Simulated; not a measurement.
# ZnBa2, PBE: a self-consistent calculation at fixed positions

Program: an electronic-structure code (development build), plane waves with its own PAW datasets. The cell is a known structure type with other elements put in, then strained and with its atoms displaced. It was generated, and needn't be a real material.

## Input

Lengths are in Å, energies in eV and positions fractional. Keys for the starting density, mixing and convergence are left out.

```yaml
crystal:
  lattice:
    - [0.07522, 4.23444, 0.026185]
    - [3.825104, 0.07522, 0.085613]
    - [1.797854, 2.108246, -7.317766]
  atoms:
    - { symbol: Zn, position: [0.994125, 0.028967, 0.006785] }
    - { symbol: Ba, position: [0.354708, 0.432954, 0.278153] }
    - { symbol: Ba, position: [0.674589, 0.552587, 0.728516] }
kpoints:
  mp_grid: { grid: [5, 5, 3], shift: [0.5, 0.0, 0.0] }
magnetization:
  spin_polarized: false
scf:
  occupations: { method: fermi_dirac }
  lower_state_search: "off"
hamiltonian:
  pseudopotentials: { kind: paw }
  xc: pbe
basis:
  ecutwfc: 420
```

## Result

- Free energy: -15218.2882 eV per cell, -5072.7627 eV per atom (its zero depends on the PAW datasets)
- Energy extrapolated to zero smearing: -15218.2300 eV per cell
- Valence electrons: 32
- k-points at the start of the run: 38
- Spin: not polarised

Electrons near each atom are the smooth valence density's integral over a sphere (radii in Å: Zn 1.40, Ba 1.40). The spheres may overlap, only waves up to 11 Å⁻¹ are summed, and the values aren't ionic charges.

| Atom | Electrons |
|---|---|
| Zn 1 | 11.05 |
| Ba 2 | 7.37 |
| Ba 3 | 7.39 |

Long-wave Fourier components of the smooth valence density, as its integral over the cell times exp(-iG·r), in electrons:

| h k l | d, Å | Re | Im |
|---|---|---|---|
| 0 0 1 | 7.368 | 8.76 | -0.43 |
| 1 0 0 | 4.080 | 4.12 | 0.88 |
| 1 0 1 | 4.055 | 1.98 | 0.83 |
| 0 1 0 | 3.737 | 0.58 | -2.10 |
| 0 0 2 | 3.684 | 0.47 | -0.42 |
| 0 1 1 | 3.661 | 7.01 | -2.14 |
| 1 0 -1 | 3.224 | 15.7 | 0.20 |
| 1 0 2 | 3.188 | 14.4 | -1.17 |
| 0 1 -1 | 3.080 | 12.0 | -0.97 |
| 0 1 2 | 2.955 | 14.6 | -2.18 |
| 1 1 1 | 2.890 | 14.1 | -1.94 |
| 1 -1 0 | 2.785 | 12.6 | 1.10 |
| 1 1 0 | 2.727 | 8.85 | -1.19 |
| 1 1 2 | 2.654 | 4.90 | -1.54 |

This state isn't known to be the ground state.
